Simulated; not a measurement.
# GeAuY, a composed functional: a self-consistent calculation at fixed positions

Program: an electronic-structure code (development build), plane waves with its own PAW datasets. The cell is a known structure type with other elements put in, at an estimated volume. It was generated, and needn't be a real material.

## Input

Lengths are in Å, energies in eV and positions fractional. Keys for the starting density, mixing and convergence are left out.

```yaml
crystal:
  lattice:
    - [0.0, 3.148601, 3.148601]
    - [3.148601, 0.0, 3.148601]
    - [3.148601, 3.148601, 0.0]
  atoms:
    - { symbol: Ge, position: [0.0, 0.0, 0.0] }
    - { symbol: Au, position: [0.25, 0.25, 0.25] }
    - { symbol: "Y", position: [0.5, 0.5, 0.5] }
kpoints:
  mp_grid: { grid: [5, 5, 5], shift: [0.0, 0.0, 0.0] }
magnetization:
  spin_polarized: false
scf:
  occupations: { method: fermi_dirac }
  lower_state_search: "off"
hamiltonian:
  pseudopotentials: { kind: paw }
  xc: { exchange: { slater: 0.86, rpbe: 0.14 }, correlation: pbe }
basis:
  ecutwfc: 420
```

## Result

- Free energy: -20749.8238 eV per cell, -6916.6079 eV per atom (its zero depends on the PAW datasets)
- Energy extrapolated to zero smearing: -20749.8193 eV per cell
- Valence electrons: 44
- k-points at the start of the run: 10
- Spin: not polarised

Electrons near each atom are the smooth valence density's integral over a sphere (radii in Å: Ge 1.40, Au 1.40, Y 1.40). The spheres may overlap, only waves up to 11 Å⁻¹ are summed, and the values aren't ionic charges.

| Atom | Electrons |
|---|---|
| Ge 1 | 12.98 |
| Au 2 | 18.16 |
| Y 3 | 9.20 |

Long-wave Fourier components of the smooth valence density, as the integral over the cell of the density times exp(-iG·r), in electrons:

| h k l | d, Å | Re | Im |
|---|---|---|---|
| 0 0 1 | 3.636 | 4.27 | -13.5 |
| 0 1 0 | 3.636 | 4.27 | -13.5 |
| 1 0 0 | 3.636 | 4.27 | -13.5 |
| 1 1 1 | 3.636 | 4.27 | 13.5 |
| 0 1 1 | 3.149 | 3.30 | 0.00 |
| 1 0 1 | 3.149 | 3.30 | 0.00 |
| 1 1 0 | 3.149 | 3.30 | 0.00 |
| 0 1 -1 | 2.226 | 19.6 | 0.00 |
| 1 0 -1 | 2.226 | 19.6 | 0.00 |
| 1 1 2 | 2.226 | 19.6 | 0.00 |
| 1 2 1 | 2.226 | 19.6 | 0.00 |
| 1 -1 0 | 2.226 | 19.6 | 0.00 |
| 2 1 1 | 2.226 | 19.6 | 0.00 |
| 0 1 2 | 1.899 | 4.43 | 6.27 |

This state isn't known to be the ground state.
